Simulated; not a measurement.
# LuB2Co3, a composed functional: a self-consistent calculation at fixed positions

Program: an electronic-structure code (development build), plane waves with its own PAW datasets. The cell is strained, with displaced atoms. It was generated, and needn't be a real material.

## Input

Lengths are in Å, energies in eV and positions fractional. Keys for the starting density, mixing and convergence are left out.

```yaml
crystal:
  lattice:
    - [4.90648, 0.029816, 0.006956]
    - [-2.427418, 4.299479, -0.007827]
    - [0.004257, -0.003074, 3.017138]
  atoms:
    - { symbol: Lu, position: [0.041634, 0.003598, 0.96392] }
    - { symbol: B, position: [0.324849, 0.650736, 0.963352] }
    - { symbol: B, position: [0.668928, 0.330214, 0.058772] }
    - { symbol: Co, position: [0.479357, 0.005519, 0.425194] }
    - { symbol: Co, position: [0.512835, 0.501105, 0.569868] }
    - { symbol: Co, position: [0.99035, 0.474439, 0.551632] }
kpoints:
  mp_grid: { grid: [4, 4, 6], shift: [0.5, 0.0, 0.5] }
magnetization:
  spin_polarized: false
scf:
  occupations: { method: fermi_dirac }
  lower_state_search: "off"
hamiltonian:
  pseudopotentials: { kind: paw }
  xc: { exchange: { rpbe: 0.75, rpw86: 0.25 }, correlation: lda }
basis:
  ecutwfc: 420
```

## Result

- Free energy: -30661.7215 eV per cell, -5110.2869 eV per atom (its zero depends on the PAW datasets)
- Energy extrapolated to zero smearing: -30661.6640 eV per cell
- Valence electrons: 82
- k-points at the start of the run: 48
- Spin: not polarised

Electrons near each atom are the smooth valence density's integral over a sphere (radii in Å: Lu 1.40, B 1.15, Co 1.39). The spheres may overlap, only waves up to 11 Å⁻¹ are summed, and the values aren't ionic charges.

| Atom | Electrons |
|---|---|
| Lu 1 | 23.21 |
| B 2 | 3.26 |
| B 3 | 3.39 |
| Co 4 | 17.52 |
| Co 5 | 17.55 |
| Co 6 | 17.52 |

Long-wave Fourier components of the smooth valence density, as its integral over the cell times exp(-iG·r), in electrons:

| h k l | d, Å | Re | Im |
|---|---|---|---|
| 0 1 0 | 4.314 | 3.75 | -3.36 |
| 1 0 0 | 4.287 | 3.28 | -5.17 |
| 1 -1 0 | 4.243 | 3.37 | -6.76 |
| 0 0 1 | 3.017 | -15.3 | 7.43 |
| 1 1 0 | 2.494 | 5.46 | -8.67 |
| 0 1 -1 | 2.475 | 24.6 | 11.8 |
| 0 1 1 | 2.470 | 24.3 | -8.53 |
| 1 0 1 | 2.469 | 23.0 | 3.28 |
| 1 -2 0 | 2.468 | 5.21 | -7.86 |
| 1 0 -1 | 2.466 | 22.6 | -11.3 |
| 1 -1 1 | 2.463 | 23.1 | 7.64 |
| 1 -1 -1 | 2.455 | 24.3 | -11.7 |
| 2 -1 0 | 2.453 | 3.47 | -1.84 |
| 0 2 0 | 2.157 | 42.9 | 1.65 |

This state isn't known to be the ground state.
